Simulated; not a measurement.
# KIn3Ga2Re8, a composed functional: a self-consistent calculation at fixed positions

Program: an electronic-structure code (development build), plane waves with its own PAW datasets. The cell is a known structure type with other elements put in, at an estimated volume. It was generated, and needn't be a real material.

## Input

Lengths are in Å, energies in eV and positions fractional. Keys for the starting density, mixing and convergence are left out.

```yaml
crystal:
  lattice:
    - [3.61505, 6.261451, 0.0]
    - [-3.61505, 6.261451, 0.0]
    - [0.0, 0.0, 5.82242]
  atoms:
    - { symbol: K, position: [0.0, 0.0, 0.5] }
    - { symbol: In, position: [0.5, 0.5, 0.0] }
    - { symbol: In, position: [0.0, 0.5, 0.0] }
    - { symbol: In, position: [0.5, 0.0, 0.0] }
    - { symbol: Ga, position: [0.66667, 0.66666, 0.5976] }
    - { symbol: Ga, position: [0.33333, 0.33334, 0.4024] }
    - { symbol: Re, position: [0.66667, 0.66666, 0.2346] }
    - { symbol: Re, position: [0.33333, 0.33334, 0.7654] }
    - { symbol: Re, position: [0.82064, 0.35872, 0.7614] }
    - { symbol: Re, position: [0.82064, 0.82064, 0.7614] }
    - { symbol: Re, position: [0.35872, 0.82064, 0.7614] }
    - { symbol: Re, position: [0.17936, 0.64128, 0.2386] }
    - { symbol: Re, position: [0.64128, 0.17936, 0.2386] }
    - { symbol: Re, position: [0.17936, 0.17936, 0.2386] }
kpoints:
  mp_grid: { grid: [3, 3, 3], shift: [0.0, 0.0, 0.0] }
magnetization:
  spin_polarized: false
scf:
  occupations: { method: fermi_dirac }
  lower_state_search: "off"
hamiltonian:
  pseudopotentials: { kind: paw }
  xc: { exchange: r2scan, correlation: pbe }
basis:
  ecutwfc: 500
```

## Result

- Free energy: -112937.4125 eV per cell, -8066.9580 eV per atom (its zero depends on the PAW datasets)
- Energy extrapolated to zero smearing: -112937.0530 eV per cell
- Valence electrons: 194
- k-points at the start of the run: 7
- Spin: not polarised

Electrons near each atom are the smooth valence density's integral over a sphere (radii in Å: K 1.40, In 1.40, Ga 1.40, Re 1.40). The spheres may overlap, only waves up to 11 Å⁻¹ are summed, and the values aren't ionic charges.

| Atom | Electrons |
|---|---|
| K 1 | 8.42 |
| In 2 | 12.62 |
| In 3 | 12.62 |
| In 4 | 12.62 |
| Ga 5 | 14.23 |
| Ga 6 | 14.23 |
| Re 7 | 13.88 |
| Re 8 | 13.88 |
| Re 9 | 13.79 |
| Re 10 | 13.79 |
| Re 11 | 13.79 |
| Re 12 | 13.79 |
| Re 13 | 13.79 |
| Re 14 | 13.79 |

Long-wave Fourier components of the smooth valence density, as its integral over the cell times exp(-iG·r), in electrons:

| h k l | d, Å | Re | Im |
|---|---|---|---|
| 1 1 0 | 6.261 | -22.5 | 0.00 |
| 0 1 0 | 6.261 | -22.5 | 0.00 |
| 1 0 0 | 6.261 | -22.5 | 0.00 |
| 0 0 1 | 5.822 | 14.4 | 0.00 |
| 1 1 1 | 4.264 | 6.33 | 0.00 |
| 1 1 -1 | 4.264 | -22.4 | 0.00 |
| 0 1 1 | 4.264 | -22.4 | 0.00 |
| 0 1 -1 | 4.264 | 6.33 | 0.00 |
| 1 0 1 | 4.264 | -22.4 | 0.00 |
| 1 0 -1 | 4.264 | 6.33 | 0.00 |
| 1 2 0 | 3.615 | 18.3 | 0.00 |
| 2 1 0 | 3.615 | 18.3 | 0.00 |
| 1 -1 0 | 3.615 | 18.3 | 0.00 |
| 2 2 0 | 3.131 | -14.4 | 0.00 |

This state isn't known to be the ground state.
